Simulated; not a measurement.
# Sb2Eu2Mn2F2, PBE: a self-consistent calculation at fixed positions

Program: an electronic-structure code (development build), plane waves with its own PAW datasets. The cell is strained, with displaced atoms. It was generated, and needn't be a real material.

## Input

Lengths are in Å, energies in eV and positions fractional. Keys for the starting density, mixing and convergence are left out.

```yaml
crystal:
  lattice:
    - [4.200159, 0.091057, -0.017557]
    - [0.091057, 4.432939, 0.021539]
    - [-0.038419, 0.047132, 9.616065]
  atoms:
    - { symbol: Sb, position: [0.994064, 0.506131, 0.318547] }
    - { symbol: Sb, position: [0.516046, 0.990374, 0.686155] }
    - { symbol: Eu, position: [0.506995, 0.000479, 0.139168] }
    - { symbol: Eu, position: [0.023565, 0.491894, 0.854849] }
    - { symbol: Mn, position: [0.007242, 0.005353, 0.49655] }
    - { symbol: Mn, position: [0.508478, 0.493475, 0.50183] }
    - { symbol: F, position: [0.507884, 0.491195, 0.995027] }
    - { symbol: F, position: [0.000677, 0.993813, 0.999121] }
kpoints:
  mp_grid: { grid: [4, 4, 2], shift: [0.0, 0.5, 0.0] }
magnetization:
  spin_polarized: false
scf:
  occupations: { method: fermi_dirac }
  lower_state_search: "off"
hamiltonian:
  pseudopotentials: { kind: paw }
  xc: pbe
basis:
  ecutwfc: 420
```

## Result

- Free energy: -39907.6860 eV per cell, -4988.4608 eV per atom (its zero depends on the PAW datasets)
- Energy extrapolated to zero smearing: -39906.6367 eV per cell
- Valence electrons: 108
- k-points at the start of the run: 16
- Spin: not polarised

Electrons near each atom are the smooth valence density's integral over a sphere (radii in Å: Sb 1.40, Eu 1.40, Mn 1.40, F 0.96). The spheres may overlap, only waves up to 11 Å⁻¹ are summed, and the values aren't ionic charges.

| Atom | Electrons |
|---|---|
| Sb 1 | 13.17 |
| Sb 2 | 13.16 |
| Eu 3 | 14.66 |
| Eu 4 | 14.66 |
| Mn 5 | 14.13 |
| Mn 6 | 14.13 |
| F 7 | 6.70 |
| F 8 | 6.69 |

Long-wave Fourier components of the smooth valence density, as its integral over the cell times exp(-iG·r), in electrons:

| h k l | d, Å | Re | Im |
|---|---|---|---|
| 0 0 1 | 9.616 | -6.83 | 0.65 |
| 0 0 2 | 4.808 | 16.6 | 1.00 |
| 0 1 0 | 4.430 | 0.01 | -0.57 |
| 1 0 0 | 4.197 | -0.06 | 0.66 |
| 0 1 1 | 4.039 | 0.90 | 0.81 |
| 0 1 -1 | 4.008 | 0.43 | -0.85 |
| 1 0 -1 | 3.859 | -1.81 | 0.86 |
| 1 0 1 | 3.835 | 0.39 | -3.09 |
| 0 1 2 | 3.274 | 1.00 | -35.2 |
| 0 1 -2 | 3.242 | -0.28 | 32.1 |
| 0 0 3 | 3.205 | -10.8 | -1.54 |
| 1 0 -2 | 3.175 | -2.64 | -33.9 |
| 1 0 2 | 3.149 | 1.97 | 33.2 |
| 1 1 0 | 3.113 | -5.88 | 1.08 |

This state isn't known to be the ground state.
